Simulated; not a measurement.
# Gd2O6H6, PBE: a self-consistent calculation at fixed positions

Program: an electronic-structure code (development build), plane waves with its own PAW datasets. The cell is strained, with displaced atoms. It was generated, and needn't be a real material.

## Input

Lengths are in Å, energies in eV and positions fractional. Keys for the starting density, mixing and convergence are left out.

```yaml
crystal:
  lattice:
    - [3.08352, 5.406127, 0.050002]
    - [-3.021249, 5.370175, 0.027185]
    - [0.01306, 0.025508, 3.786625]
  atoms:
    - { symbol: Gd, position: [0.668987, 0.670644, 0.253413] }
    - { symbol: Gd, position: [0.339545, 0.333047, 0.756511] }
    - { symbol: O, position: [0.603128, 0.086442, 0.240596] }
    - { symbol: O, position: [0.91589, 0.692479, 0.755337] }
    - { symbol: O, position: [0.314156, 0.60704, 0.243329] }
    - { symbol: O, position: [0.406398, 0.914599, 0.753261] }
    - { symbol: O, position: [0.079017, 0.308624, 0.249264] }
    - { symbol: O, position: [0.692616, 0.385502, 0.750257] }
    - { symbol: H, position: [0.757083, 0.079564, 0.250012] }
    - { symbol: H, position: [0.913644, 0.844248, 0.757553] }
    - { symbol: H, position: [0.157458, 0.756672, 0.246221] }
    - { symbol: H, position: [0.239688, 0.915845, 0.761009] }
    - { symbol: H, position: [0.08893, 0.158331, 0.252833] }
    - { symbol: H, position: [0.843368, 0.233316, 0.751128] }
kpoints:
  mp_grid: { grid: [4, 4, 5], shift: [0.0, 0.5, 0.0] }
magnetization:
  spin_polarized: false
scf:
  occupations: { method: fermi_dirac }
  lower_state_search: "off"
hamiltonian:
  pseudopotentials: { kind: paw }
  xc: pbe
basis:
  ecutwfc: 420
```

## Result

- Free energy: -22159.5016 eV per cell, -1582.8215 eV per atom (its zero depends on the PAW datasets)
- Energy extrapolated to zero smearing: -22158.7247 eV per cell
- Valence electrons: 78
- k-points at the start of the run: 40
- Spin: not polarised

Electrons near each atom are the smooth valence density's integral over a sphere (radii in Å: Gd 1.40, O 0.95, H 0.66). The spheres may overlap, only waves up to 11 Å⁻¹ are summed, and the values aren't ionic charges.

| Atom | Electrons |
|---|---|
| Gd 1 | 15.75 |
| Gd 2 | 15.75 |
| O 3 | 5.89 |
| O 4 | 5.88 |
| O 5 | 5.87 |
| O 6 | 5.79 |
| O 7 | 5.91 |
| O 8 | 5.88 |
| H 9 | 1.15 |
| H 10 | 1.18 |
| H 11 | 1.16 |
| H 12 | 0.91 |
| H 13 | 1.28 |
| H 14 | 1.19 |

Long-wave Fourier components of the smooth valence density, as its integral over the cell times exp(-iG·r), in electrons:

| h k l | d, Å | Re | Im |
|---|---|---|---|
| 1 1 0 | 5.388 | -15.8 | 0.68 |
| 1 0 0 | 5.338 | -16.3 | 0.91 |
| 0 1 0 | 5.285 | -15.1 | -0.07 |
| 0 0 1 | 3.786 | 1.15 | -0.02 |
| 1 1 1 | 3.118 | -11.6 | 1.39 |
| 2 1 0 | 3.111 | 11.0 | -1.58 |
| 1 0 1 | 3.107 | 10.0 | -1.11 |
| 1 2 0 | 3.080 | 9.97 | -1.32 |
| 0 1 1 | 3.079 | 10.9 | -0.39 |
| 1 1 -1 | 3.078 | 11.1 | 0.49 |
| 0 1 -1 | 3.077 | -10.9 | -0.36 |
| 1 0 -1 | 3.069 | -10.5 | -0.06 |
| 1 -1 0 | 3.052 | 10.1 | 0.13 |
| 2 2 0 | 2.694 | -9.99 | 1.20 |

This state isn't known to be the ground state.
